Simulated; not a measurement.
# C3SAlH9, LDA: a self-consistent calculation at fixed positions

Program: an electronic-structure code (development build), plane waves with its own PAW datasets. The system is an isolated atom, molecule or cluster in a periodic box.

## Input

Lengths are in Å, energies in eV and positions fractional. Keys for the starting density, mixing and convergence are left out.

```yaml
crystal:
  lattice:
    - [9.951815, 0.0, 0.0]
    - [0.0, 14.062403, 0.0]
    - [0.0, 0.0, 10.702977]
  atoms:
    - { symbol: C, position: [0.44882427, 0.559003471, 0.609511342] }
    - { symbol: C, position: [0.432305511, 0.453277261, 0.574646525] }
    - { symbol: C, position: [0.56454609, 0.412791572, 0.53616458] }
    - { symbol: S, position: [0.546456797, 0.285045152, 0.506047288] }
    - { symbol: Al, position: [0.464434526, 0.638722721, 0.460833588] }
    - { symbol: H, position: [0.539866306, 0.565419209, 0.66467196] }
    - { symbol: H, position: [0.366103948, 0.581700416, 0.664924819] }
    - { symbol: H, position: [0.360366633, 0.447850562, 0.499486884] }
    - { symbol: H, position: [0.394907862, 0.415568072, 0.655167726] }
    - { symbol: H, position: [0.599356357, 0.446724087, 0.451234552] }
    - { symbol: H, position: [0.639633367, 0.423299405, 0.605987434] }
    - { symbol: H, position: [0.595205251, 0.255027668, 0.618054892] }
    - { symbol: H, position: [0.502672963, 0.593209352, 0.335075181] }
    - { symbol: H, position: [0.436690989, 0.744972332, 0.467604685] }
kpoints:
  mp_grid: { grid: [1, 1, 1], shift: [0.0, 0.0, 0.0] }
magnetization:
  spin_polarized: false
scf:
  occupations: { method: fermi_dirac }
  lower_state_search: "off"
hamiltonian:
  pseudopotentials: { kind: paw }
  xc: lda
basis:
  ecutwfc: 420
```

## Result

- Free energy: -2250.4429 eV per cell, -160.7459 eV per atom (its zero depends on the PAW datasets)
- Energy extrapolated to zero smearing: -2250.4429 eV per cell
- Valence electrons: 30
- k-points at the start of the run: 1
- Spin: not polarised

Electrons near each atom are the smooth valence density's integral over a sphere (radii in Å: C 1.06, S 1.32, Al 1.40, H 0.66). The spheres may overlap, only waves up to 11 Å⁻¹ are summed, and the values aren't ionic charges.

| Atom | Electrons |
|---|---|
| C 1 | 4.52 |
| C 2 | 4.71 |
| C 3 | 4.58 |
| S 4 | 5.61 |
| Al 5 | 2.56 |
| H 6 | 0.86 |
| H 7 | 0.89 |
| H 8 | 0.88 |
| H 9 | 0.88 |
| H 10 | 0.87 |
| H 11 | 0.89 |
| H 12 | 0.73 |
| H 13 | 0.69 |
| H 14 | 0.69 |

Long-wave Fourier components of the smooth valence density, as its integral over the cell times exp(-iG·r), in electrons:

| h k l | d, Å | Re | Im |
|---|---|---|---|
| 0 1 0 | 14.062 | -19.8 | -5.51 |
| 0 0 1 | 10.703 | -24.6 | 6.86 |
| 1 0 0 | 9.952 | -25.5 | -0.64 |
| 0 1 1 | 8.517 | 17.5 | -0.22 |
| 0 1 -1 | 8.517 | 14.0 | 11.6 |
| 1 1 0 | 8.123 | 20.5 | 6.15 |
| 1 -1 0 | 8.123 | 13.0 | -2.74 |
| 1 0 1 | 7.288 | 22.1 | -5.58 |
| 1 0 -1 | 7.288 | 19.7 | 5.63 |
| 0 2 0 | 7.031 | 4.22 | 3.24 |
| 1 1 1 | 6.471 | -19.6 | -0.30 |
| 1 1 -1 | 6.471 | -13.6 | -11.1 |
| 1 -1 1 | 6.471 | -9.97 | 7.98 |
| 1 -1 -1 | 6.471 | -10.0 | -0.67 |

This state isn't known to be the ground state.
